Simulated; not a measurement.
# La3Ni2N3B2, PBE0: a self-consistent calculation at fixed positions

Program: an electronic-structure code (development build), plane waves with its own PAW datasets. The cell is strained, with displaced atoms. It was generated, and needn't be a real material.

## Input

Lengths are in Å, energies in eV and positions fractional. Keys for the starting density, mixing and convergence are left out.

```yaml
crystal:
  lattice:
    - [0.028716, 3.710058, -0.005372]
    - [3.722787, 0.028716, 0.040877]
    - [1.763065, 1.884195, -10.465871]
  atoms:
    - { symbol: La, position: [0.376634, 0.388503, 0.252653] }
    - { symbol: La, position: [0.579931, 0.600395, 0.74016] }
    - { symbol: Ni, position: [0.216681, 0.807465, 0.496716] }
    - { symbol: Ni, position: [0.757056, 0.266767, 0.482577] }
    - { symbol: "N", position: [0.086964, 0.133654, 0.761119] }
    - { symbol: "N", position: [0.836618, 0.856858, 0.243337] }
    - { symbol: La, position: [0.991534, 0.973391, 0.993034] }
    - { symbol: "N", position: [0.495068, 0.506335, 0.998457] }
    - { symbol: B, position: [0.168738, 0.188247, 0.61368] }
    - { symbol: B, position: [0.805591, 0.822474, 0.385906] }
kpoints:
  mp_grid: { grid: [4, 4, 1], shift: [0, 0, 0] }
magnetization:
  spin_polarized: false
scf:
  occupations: { method: gaussian, width: 0.2517 }
hamiltonian:
  pseudopotentials: { kind: paw }
  xc: pbe0
basis:
  ecutwfc: 420
```

## Result

The hybrid ran on the mesh above. Its free energy and density were then corrected to a 5×5×2 mesh, by adding the change that a PBE run showed between the two meshes.

- Free energy: -31908.9700 eV per cell, -3190.8970 eV per atom (its zero depends on the PAW datasets)
- Valence electrons: 90
- k-points at the start of the run: 10
- Spin: not polarised

Electrons near each atom are the smooth valence density's integral over a sphere (radii in Å: La 1.40, Ni 1.38, N 1.02, B 1.15). The spheres may overlap, only waves up to 11 Å⁻¹ are summed, and the values aren't ionic charges.

| Atom | Electrons |
|---|---|
| La 1 | 8.28 |
| La 2 | 8.25 |
| Ni 3 | 18.02 |
| Ni 4 | 17.97 |
| N 5 | 5.01 |
| N 6 | 5.02 |
| La 7 | 8.27 |
| N 8 | 4.76 |
| B 9 | 3.09 |
| B 10 | 3.27 |

Long-wave Fourier components of the smooth valence density, as its integral over the cell times exp(-iG·r), in electrons:

| h k l | d, Å | Re | Im |
|---|---|---|---|
| 0 0 1 | 10.482 | -24.6 | -1.83 |
| 0 0 2 | 5.241 | 21.2 | 4.56 |
| 0 1 0 | 3.678 | 2.99 | 0.04 |
| 1 0 1 | 3.655 | -0.33 | 0.49 |
| 1 0 0 | 3.651 | 3.44 | 0.74 |
| 0 1 1 | 3.651 | -2.81 | 1.79 |
| 0 0 3 | 3.494 | -17.8 | -4.66 |
| 0 1 -1 | 3.315 | -3.53 | 1.39 |
| 1 0 2 | 3.281 | 2.54 | 0.95 |
| 1 0 -1 | 3.272 | -5.84 | -0.90 |
| 0 1 2 | 3.256 | 7.82 | 1.29 |
| 0 1 -2 | 2.814 | 3.83 | -0.31 |
| 1 0 3 | 2.783 | 0.72 | 0.26 |
| 1 0 -2 | 2.774 | 8.29 | -1.19 |

This state isn't known to be the ground state.
